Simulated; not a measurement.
# Cd2Se4O10, r2SCAN: a self-consistent calculation at fixed positions

Program: an electronic-structure code (development build), plane waves with its own PAW datasets. The cell is strained, with displaced atoms. It was generated, and needn't be a real material.

## Input

Lengths are in Å, energies in eV and positions fractional. Keys for the starting density, mixing and convergence are left out.

```yaml
crystal:
  lattice:
    - [3.948506, 5.52961, 0.02508]
    - [3.91461, -5.505581, 0.021332]
    - [2.86385, 0.007107, -5.093585]
  atoms:
    - { symbol: Cd, position: [0.589917, 0.414103, 0.741906] }
    - { symbol: Cd, position: [0.40466, 0.58624, 0.261278] }
    - { symbol: Se, position: [0.271372, 0.993439, 0.386981] }
    - { symbol: Se, position: [0.006486, 0.711127, 0.110072] }
    - { symbol: Se, position: [0.715444, 0.005519, 0.617646] }
    - { symbol: Se, position: [0.006258, 0.284729, 0.887156] }
    - { symbol: O, position: [0.471025, 0.921693, 0.267451] }
    - { symbol: O, position: [0.086271, 0.520971, 0.218749] }
    - { symbol: O, position: [0.516803, 0.080478, 0.721697] }
    - { symbol: O, position: [0.923369, 0.482478, 0.781186] }
    - { symbol: O, position: [0.407996, 0.276766, 0.179772] }
    - { symbol: O, position: [0.732461, 0.598227, 0.314403] }
    - { symbol: O, position: [0.579495, 0.715987, 0.833684] }
    - { symbol: O, position: [0.261948, 0.394072, 0.693088] }
    - { symbol: O, position: [0.091757, 0.90854, 0.247185] }
    - { symbol: O, position: [0.910316, 0.081137, 0.755768] }
kpoints:
  mp_grid: { grid: [3, 3, 4], shift: [0.0, 0.5, 0.5] }
magnetization:
  spin_polarized: false
scf:
  occupations: { method: fermi_dirac }
  lower_state_search: "off"
hamiltonian:
  pseudopotentials: { kind: paw }
  xc: r2scan
basis:
  ecutwfc: 500
```

## Result

- Free energy: -44123.0086 eV per cell, -2757.6880 eV per atom (its zero depends on the PAW datasets)
- Energy extrapolated to zero smearing: -44123.0086 eV per cell
- Valence electrons: 164
- k-points at the start of the run: 18
- Spin: not polarised

Electrons near each atom are the smooth valence density's integral over a sphere (radii in Å: Cd 1.40, Se 1.40, O 0.95). The spheres may overlap, only waves up to 11 Å⁻¹ are summed, and the values aren't ionic charges.

| Atom | Electrons |
|---|---|
| Cd 1 | 18.74 |
| Cd 2 | 18.80 |
| Se 3 | 17.09 |
| Se 4 | 17.11 |
| Se 5 | 16.80 |
| Se 6 | 17.31 |
| O 7 | 5.86 |
| O 8 | 5.91 |
| O 9 | 5.86 |
| O 10 | 5.83 |
| O 11 | 5.80 |
| O 12 | 5.84 |
| O 13 | 5.77 |
| O 14 | 5.99 |
| O 15 | 5.95 |
| O 16 | 5.87 |

Long-wave Fourier components of the smooth valence density, as its integral over the cell times exp(-iG·r), in electrons:

| h k l | d, Å | Re | Im |
|---|---|---|---|
| 1 0 0 | 5.851 | -9.09 | -2.96 |
| 0 1 0 | 5.821 | -11.6 | 0.16 |
| 1 -1 0 | 5.518 | 2.03 | -0.01 |
| 0 0 1 | 5.110 | 0.28 | 0.28 |
| 1 0 1 | 5.005 | -18.1 | -0.92 |
| 0 1 1 | 4.989 | 19.4 | 0.70 |
| 1 1 1 | 3.844 | -2.81 | -1.07 |
| 1 -1 -1 | 3.750 | 17.1 | 0.04 |
| 1 -1 1 | 3.748 | -19.0 | 1.93 |
| 1 1 0 | 3.438 | 6.64 | 0.35 |
| 2 -1 0 | 3.251 | -22.1 | -0.33 |
| 1 0 -1 | 3.243 | 57.2 | 0.10 |
| 0 1 -1 | 3.237 | -55.9 | -0.05 |
| 1 -2 0 | 3.236 | -24.1 | 1.08 |

This state isn't known to be the ground state.
